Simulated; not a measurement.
# Pd4Pb2La4, PBE: a self-consistent calculation at fixed positions

Program: an electronic-structure code (development build), plane waves with its own PAW datasets. The cell matches entry 1532870 of the Crystallography Open Database, at 1.016 times its volume per atom.

## Input

Lengths are in Å, energies in eV and positions fractional. Keys for the starting density, mixing and convergence are left out.

```yaml
crystal:
  lattice:
    - [7.993265, 0.0, 0.0]
    - [0.0, 7.993265, 0.0]
    - [0.0, 0.0, 3.954561]
  atoms:
    - { symbol: Pd, position: [0.3767, 0.8767, 0.0] }
    - { symbol: Pd, position: [0.1233, 0.3767, 0.0] }
    - { symbol: Pd, position: [0.6233, 0.1233, 0.0] }
    - { symbol: Pd, position: [0.8767, 0.6233, 0.0] }
    - { symbol: Pb, position: [0.0, 0.0, 0.0] }
    - { symbol: Pb, position: [0.5, 0.5, 0.0] }
    - { symbol: La, position: [0.1778, 0.6778, 0.5] }
    - { symbol: La, position: [0.3222, 0.1778, 0.5] }
    - { symbol: La, position: [0.8222, 0.3222, 0.5] }
    - { symbol: La, position: [0.6778, 0.8222, 0.5] }
kpoints:
  mp_grid: { grid: [3, 3, 5], shift: [0.0, 0.0, 0.0] }
magnetization:
  spin_polarized: false
scf:
  occupations: { method: gaussian, width: 0.018 }
  lower_state_search: "off"
hamiltonian:
  pseudopotentials: { kind: paw }
  xc: pbe
basis:
  ecutwfc: 420
```

## Result

- Free energy: -76712.8165 eV per cell, -7671.2817 eV per atom (its zero depends on the PAW datasets)
- Energy extrapolated to zero smearing: -76712.8155 eV per cell
- Valence electrons: 144
- k-points at the start of the run: 9
- Spin: not polarised

Electrons near each atom are the smooth valence density's integral over a sphere (radii in Å: Pd 1.40, Pb 1.40, La 1.40). The spheres may overlap, only waves up to 11 Å⁻¹ are summed, and the values aren't ionic charges.

| Atom | Electrons |
|---|---|
| Pd 1 | 17.32 |
| Pd 2 | 17.32 |
| Pd 3 | 17.32 |
| Pd 4 | 17.32 |
| Pb 5 | 12.08 |
| Pb 6 | 12.08 |
| La 7 | 8.23 |
| La 8 | 8.23 |
| La 9 | 8.23 |
| La 10 | 8.23 |

Long-wave Fourier components of the smooth valence density, as its integral over the cell times exp(-iG·r), in electrons:

| h k l | d, Å | Re | Im |
|---|---|---|---|
| 1 1 0 | 5.652 | -15.4 | 0.00 |
| 1 -1 0 | 5.652 | -15.4 | 0.00 |
| 0 2 0 | 3.997 | 5.82 | 0.00 |
| 2 0 0 | 3.997 | 5.82 | 0.00 |
| 0 0 1 | 3.955 | 51.4 | 0.00 |
| 1 2 0 | 3.575 | 22.1 | 0.00 |
| 1 -2 0 | 3.575 | -22.1 | 0.00 |
| 2 1 0 | 3.575 | -22.1 | 0.00 |
| 2 -1 0 | 3.575 | 22.1 | 0.00 |
| 1 1 1 | 3.240 | -5.64 | 0.00 |
| 1 1 -1 | 3.240 | -5.64 | 0.00 |
| 1 -1 1 | 3.240 | -5.64 | 0.00 |
| 1 -1 -1 | 3.240 | -5.64 | 0.00 |
| 2 2 0 | 2.826 | 19.5 | 0.00 |

This state isn't known to be the ground state.
